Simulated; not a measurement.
# CoHoC2, PBE: a self-consistent calculation at fixed positions

Program: an electronic-structure code (development build), plane waves with its own PAW datasets. The cell is a known structure type with other elements put in, then strained and with its atoms displaced. It was generated, and needn't be a real material.

## Input

Lengths are in Å, energies in eV and positions fractional. Keys for the starting density, mixing and convergence are left out.

```yaml
crystal:
  lattice:
    - [-3.55411, -0.057841, -0.009998]
    - [-0.028236, -2.244316, 3.072104]
    - [0.045269, 2.384374, 3.176577]
  atoms:
    - { symbol: Co, position: [0.467574, 0.610561, 0.617157] }
    - { symbol: Ho, position: [0.960604, 0.018481, 0.980926] }
    - { symbol: C, position: [0.490395, 0.15038, 0.439354] }
    - { symbol: C, position: [0.474386, 0.45008, 0.160754] }
kpoints:
  mp_grid: { grid: [5, 5, 5], shift: [0.0, 0.0, 0.5] }
magnetization:
  spin_polarized: false
scf:
  occupations: { method: fermi_dirac }
  lower_state_search: "off"
hamiltonian:
  pseudopotentials: { kind: paw }
  xc: pbe
basis:
  ecutwfc: 420
```

## Result

- Free energy: -16945.7661 eV per cell, -4236.4415 eV per atom (its zero depends on the PAW datasets)
- Energy extrapolated to zero smearing: -16945.4113 eV per cell
- Valence electrons: 46
- k-points at the start of the run: 63
- Spin: not polarised

Electrons near each atom are the smooth valence density's integral over a sphere (radii in Å: Co 1.39, Ho 1.40, C 1.06). The spheres may overlap, only waves up to 11 Å⁻¹ are summed, and the values aren't ionic charges.

| Atom | Electrons |
|---|---|
| Co 1 | 17.13 |
| Ho 2 | 18.98 |
| C 3 | 4.23 |
| C 4 | 4.20 |

Long-wave Fourier components of the smooth valence density, as its integral over the cell times exp(-iG·r), in electrons:

| h k l | d, Å | Re | Im |
|---|---|---|---|
| 0 0 1 | 3.798 | 4.01 | 7.81 |
| 0 1 0 | 3.639 | 3.58 | 3.98 |
| 1 0 0 | 3.553 | -4.17 | 0.35 |
| 0 1 1 | 3.122 | 11.8 | -9.87 |
| 1 0 -1 | 2.633 | 20.2 | 8.55 |
| 1 1 0 | 2.571 | 22.6 | -1.47 |
| 1 0 1 | 2.558 | 21.6 | 0.73 |
| 1 -1 0 | 2.514 | 19.0 | 11.2 |
| 1 -1 -1 | 2.350 | 14.0 | -5.88 |
| 1 1 1 | 2.340 | 10.0 | 11.3 |
| 0 1 -1 | 2.312 | 20.5 | -2.13 |
| 1 1 -1 | 1.967 | 0.59 | -2.12 |
| 0 1 2 | 1.931 | 15.4 | 9.68 |
| 1 -1 1 | 1.910 | -0.52 | 2.72 |

This state isn't known to be the ground state.
